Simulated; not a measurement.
# Cs12Si6Os12, r2SCAN: a self-consistent calculation at fixed positions

Program: an electronic-structure code (development build), plane waves with its own PAW datasets. The cell is a slab in vacuum. It was generated, and needn't be a real material.

## Input

Lengths are in Å, energies in eV and positions fractional. Keys for the starting density, mixing and convergence are left out.

```yaml
crystal:
  lattice:
    - [6.102887, 0.0, 0.0]
    - [3.159383, -7.783347, 0.0]
    - [0.0, 0.0, 26.901693]
  atoms:
    - { symbol: Cs, position: [0.855454, 0.305774, 0.208939] }
    - { symbol: Cs, position: [0.146871, 0.844386, 0.449087] }
    - { symbol: Cs, position: [0.402082, 0.403157, 0.693466] }
    - { symbol: Cs, position: [0.574754, 0.905406, 0.206142] }
    - { symbol: Cs, position: [0.850376, 0.446335, 0.443434] }
    - { symbol: Cs, position: [0.093974, 0.993652, 0.68401] }
    - { symbol: Cs, position: [0.2976, 0.45531, 0.1328] }
    - { symbol: Cs, position: [0.564291, 0.996702, 0.373322] }
    - { symbol: Cs, position: [0.818596, 0.551374, 0.613672] }
    - { symbol: Cs, position: [0.905576, 0.212174, 0.042568] }
    - { symbol: Cs, position: [0.162532, 0.751381, 0.283761] }
    - { symbol: Cs, position: [0.411338, 0.298688, 0.520127] }
    - { symbol: Si, position: [0.857885, 0.832981, 0.089937] }
    - { symbol: Si, position: [0.105558, 0.372611, 0.325574] }
    - { symbol: Si, position: [0.371444, 0.931581, 0.569207] }
    - { symbol: Si, position: [0.33588, 0.83795, 0.087426] }
    - { symbol: Si, position: [0.635757, 0.374279, 0.324737] }
    - { symbol: Si, position: [0.878046, 0.909144, 0.56653] }
    - { symbol: Os, position: [0.061942, 0.89636, 0.155273] }
    - { symbol: Os, position: [0.321886, 0.464442, 0.387614] }
    - { symbol: Os, position: [0.597476, 0.991615, 0.62587] }
    - { symbol: Os, position: [0.101484, 0.768742, 0.027665] }
    - { symbol: Os, position: [0.379712, 0.306033, 0.271509] }
    - { symbol: Os, position: [0.638683, 0.853292, 0.505973] }
    - { symbol: Os, position: [0.499014, 0.046206, 0.074541] }
    - { symbol: Os, position: [0.731379, 0.58842, 0.313563] }
    - { symbol: Os, position: [0.998818, 0.140951, 0.553053] }
    - { symbol: Os, position: [0.698069, 0.617155, 0.100371] }
    - { symbol: Os, position: [0.957589, 0.163345, 0.348573] }
    - { symbol: Os, position: [0.21868, 0.720882, 0.585554] }
kpoints:
  mp_grid: { grid: [3, 3, 1], shift: [0.5, 0.0, 0.0] }
magnetization:
  spin_polarized: false
scf:
  occupations: { method: fermi_dirac }
  lower_state_search: "off"
hamiltonian:
  pseudopotentials: { kind: paw }
  xc: r2scan
basis:
  ecutwfc: 500
```

## Result

- Free energy: -208795.0493 eV per cell, -6959.8350 eV per atom (its zero depends on the PAW datasets)
- Energy extrapolated to zero smearing: -208794.3713 eV per cell
- Valence electrons: 324
- k-points at the start of the run: 5
- Spin: not polarised

Electrons near each atom are the smooth valence density's integral over a sphere (radii in Å: Cs 1.40, Si 1.40, Os 1.40). The spheres may overlap, only waves up to 11 Å⁻¹ are summed, and the values aren't ionic charges.

| Atom | Electrons |
|---|---|
| Cs 1 | 6.71 |
| Cs 2 | 6.71 |
| Cs 3 | 6.68 |
| Cs 4 | 6.71 |
| Cs 5 | 6.72 |
| Cs 6 | 6.70 |
| Cs 7 | 6.71 |
| Cs 8 | 6.71 |
| Cs 9 | 6.71 |
| Cs 10 | 6.70 |
| Cs 11 | 6.71 |
| Cs 12 | 6.71 |
| Si 13 | 4.39 |
| Si 14 | 4.36 |
| Si 15 | 4.33 |
| Si 16 | 4.01 |
| Si 17 | 4.61 |
| Si 18 | 4.49 |
| Os 19 | 14.84 |
| Os 20 | 14.71 |
| Os 21 | 14.95 |
| Os 22 | 14.83 |
| Os 23 | 15.00 |
| Os 24 | 14.88 |
| Os 25 | 14.81 |
| Os 26 | 15.02 |
| Os 27 | 14.82 |
| Os 28 | 14.79 |
| Os 29 | 14.97 |
| Os 30 | 15.00 |

Long-wave Fourier components of the smooth valence density, as its integral over the cell times exp(-iG·r), in electrons:

| h k l | d, Å | Re | Im |
|---|---|---|---|
| 0 0 1 | 26.902 | -65.6 | -92.4 |
| 0 0 2 | 13.451 | 28.0 | -69.3 |
| 0 0 3 | 8.967 | 32.2 | -5.03 |
| 0 1 0 | 7.783 | 22.3 | 17.8 |
| 0 1 1 | 7.477 | -7.08 | 35.5 |
| 0 1 -1 | 7.477 | 7.15 | -5.62 |
| 0 1 2 | 6.737 | 62.9 | -15.2 |
| 0 1 -2 | 6.737 | -9.75 | 71.3 |
| 0 0 4 | 6.725 | -36.1 | -68.1 |
| 0 1 3 | 5.878 | -10.5 | -8.07 |
| 0 1 -3 | 5.878 | -22.5 | -24.3 |
| 1 1 0 | 5.708 | 9.52 | 9.65 |
| 1 0 0 | 5.655 | 2.29 | -2.04 |
| 1 1 1 | 5.584 | -0.79 | 3.41 |

This state isn't known to be the ground state.
